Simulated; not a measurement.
# Ru2S4, LDA +U with spin-orbit coupling: a self-consistent calculation at fixed positions

Program: an electronic-structure code (development build), plane waves with its own PAW datasets. The cell is a known structure type with other elements put in, at an estimated volume. It was generated, and needn't be a real material.

## Input

Lengths are in Å, energies in eV and positions fractional. Keys for the starting density, mixing and convergence are left out.

```yaml
crystal:
  lattice:
    - [0.0, 6.052132, 0.0]
    - [-1.747101, 3.026066, 4.969119]
    - [1.747101, 3.026066, 4.969119]
  atoms:
    - { symbol: Ru, position: [0.0, 0.0, 0.0], spin: 2, spin_axis: [0.2876, 0.49815, 0.81801] }
    - { symbol: Ru, position: [0.5, 0.5, 0.5], spin: 2, spin_axis: [0.2876, 0.49815, 0.81801] }
    - { symbol: S, position: [0.20835, 0.12505, 0.12495] }
    - { symbol: S, position: [0.70835, 0.62505, 0.62495] }
    - { symbol: S, position: [0.29165, 0.37495, 0.37505] }
    - { symbol: S, position: [0.79165, 0.87495, 0.87505] }
kpoints:
  mp_grid: { grid: [4, 6, 6], shift: [0.0, 0.5, 0.5] }
magnetization:
  noncollinear: true
  spin_orbit: true
scf:
  occupations: { method: fermi_dirac, width: 0.0192 }
hamiltonian:
  pseudopotentials: { kind: paw_fr }
  xc: lda
  hubbard:
    projectors: all-electron-ortho-atomic
    sites: [{ species: Ru, l: d, u_eff: 2.44 }]
basis:
  ecutwfc: 420
```

## Result

- Free energy: -14994.7590 eV per cell, -2499.1265 eV per atom (its zero depends on the PAW datasets)
- Energy extrapolated to zero smearing: -14994.7568 eV per cell
- Valence electrons: 56
- k-points at the start of the run: 72
- Spin: spinor wavefunctions
- Total spin moment of the cell: about (0.0, 0.1, -1.5) μB

Electrons near each atom are the smooth valence density's integral over a sphere (radii in Å: Ru 1.40, S 1.32). The spheres may overlap, only waves up to 11 Å⁻¹ are summed, and the values aren't ionic charges. The spin moments are the program's own, under a smooth weight round each atom that overlaps its neighbours', so an atom can show some of a neighbour's spin and they needn't add up to the total.

| Atom | Electrons | Spin moment (x, y, z), μB |
|---|---|---|
| Ru 1 | 15.43 | 0.00, 0.05, -0.49 |
| Ru 2 | 15.43 | 0.00, 0.05, -0.49 |
| S 3 | 5.36 | 0.00, 0.01, -0.08 |
| S 4 | 5.36 | 0.00, 0.01, -0.08 |
| S 5 | 5.36 | 0.00, 0.01, -0.08 |
| S 6 | 5.36 | 0.00, 0.01, -0.08 |

Eigenvalues of the Hubbard occupation matrices (spin and orbital together):

- Ru 1 4d: 0.46 0.55 0.56 0.56 0.56 0.81 0.89 0.90 0.92 0.94
- Ru 2 4d: 0.46 0.55 0.56 0.56 0.56 0.81 0.89 0.90 0.92 0.94

Long-wave Fourier components of the smooth valence density, as its integral over the cell times exp(-iG·r), in electrons:

| h k l | d, Å | Re | Im |
|---|---|---|---|
| 0 1 1 | 4.969 | 26.1 | 0.00 |
| 1 0 1 | 3.026 | 14.3 | 0.00 |
| 1 1 0 | 3.026 | 14.3 | 0.00 |
| 2 1 1 | 3.026 | 14.3 | 0.00 |
| 1 0 -1 | 2.584 | 23.0 | 0.00 |
| 1 1 2 | 2.584 | 9.94 | 0.00 |
| 1 2 1 | 2.584 | 9.95 | 0.00 |
| 1 -1 0 | 2.584 | 23.0 | 0.00 |
| 2 0 0 | 2.584 | 9.93 | 0.00 |
| 2 2 2 | 2.584 | 23.0 | 0.00 |
| 0 2 2 | 2.485 | 8.96 | 0.00 |
| 1 2 3 | 1.920 | 11.9 | 0.00 |
| 1 3 2 | 1.920 | 11.9 | 0.00 |
| 1 -2 -1 | 1.920 | 12.1 | 0.00 |

This state isn't known to be the ground state.
